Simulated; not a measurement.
# Li2CuO2, a composed functional: a self-consistent calculation at fixed positions

Program: an electronic-structure code (development build), plane waves with its own PAW datasets. The cell matches entry 1006072 of the Crystallography Open Database, at 0.968 times its volume per atom.

## Input

Lengths are in Å, energies in eV and positions fractional. Keys for the starting density, mixing and convergence are left out.

```yaml
crystal:
  lattice:
    - [-1.80726071, 1.41447298, 4.63743311]
    - [1.80726071, -1.41447298, 4.63743311]
    - [1.80726071, 1.41447298, -4.63743311]
  atoms:
    - { symbol: Li, position: [0.2869, 0.7869, 0.5] }
    - { symbol: Li, position: [0.7131, 0.2131, 0.5] }
    - { symbol: Cu, position: [0.0, 0.5, 0.5], spin: 1.0 }
    - { symbol: O, position: [0.3577, 0.3577, 0.0] }
    - { symbol: O, position: [0.6423, 0.6423, 0.0] }
kpoints:
  mp_grid: { grid: [4, 3, 5], shift: [0, 0, 0] }
magnetization:
  spin_polarized: true
scf:
  occupations: { method: cold, width: 0.1461 }
hamiltonian:
  pseudopotentials: { kind: paw }
  xc: { exchange: pbe, correlation: pbe, exx: { coeff: 0.092 } }
basis:
  ecutwfc: 420
```

## Result

The hybrid ran on the mesh above. Its free energy and density were then corrected to a 7×5×8 mesh, by adding the change that a PBE run showed between the two meshes.

- Free energy: -8171.0728 eV per cell, -1634.2146 eV per atom (its zero depends on the PAW datasets)
- Valence electrons: 37
- k-points at the start of the run: 31
- Spin: collinear
- Total spin moment of the cell: about 1.0 μB

Electrons near each atom are the smooth valence density's integral over a sphere (radii in Å: Li 1.40, Cu 1.40, O 0.95). The spheres may overlap, only waves up to 11 Å⁻¹ are summed, and the values aren't ionic charges. The spin moments are the program's own, from other spheres that don't overlap.

| Atom | Electrons | Spin moment, μB |
|---|---|---|
| Li 1 | 4.00 | 0.01 |
| Li 2 | 4.00 | 0.01 |
| Cu 3 | 19.18 | 0.63 |
| O 4 | 5.74 | 0.18 |
| O 5 | 5.74 | 0.18 |

Long-wave Fourier components of the smooth valence density, as its integral over the cell times exp(-iG·r), in electrons:

| h k l | d, Å | Re | Im |
|---|---|---|---|
| 1 1 -1 | 4.637 | 10.1 | 0.00 |
| 0 1 0 | 3.368 | -20.3 | 0.00 |
| 1 0 -1 | 3.368 | -20.3 | 0.00 |
| 0 1 -1 | 2.706 | 7.65 | 0.00 |
| 1 0 0 | 2.706 | 7.65 | 0.00 |
| 1 2 -1 | 2.349 | -8.15 | 0.00 |
| 2 1 -2 | 2.349 | -8.15 | 0.00 |
| 2 2 -2 | 2.319 | 8.04 | 0.00 |
| 0 0 1 | 2.228 | -8.58 | 0.00 |
| 1 -1 0 | 2.228 | -8.58 | 0.00 |
| 1 2 -2 | 2.087 | 19.6 | 0.00 |
| 2 1 -1 | 2.087 | 19.6 | 0.00 |
| 1 1 0 | 2.008 | -10.1 | 0.00 |
| 0 2 -1 | 2.008 | -10.1 | 0.00 |

This state isn't known to be the ground state.
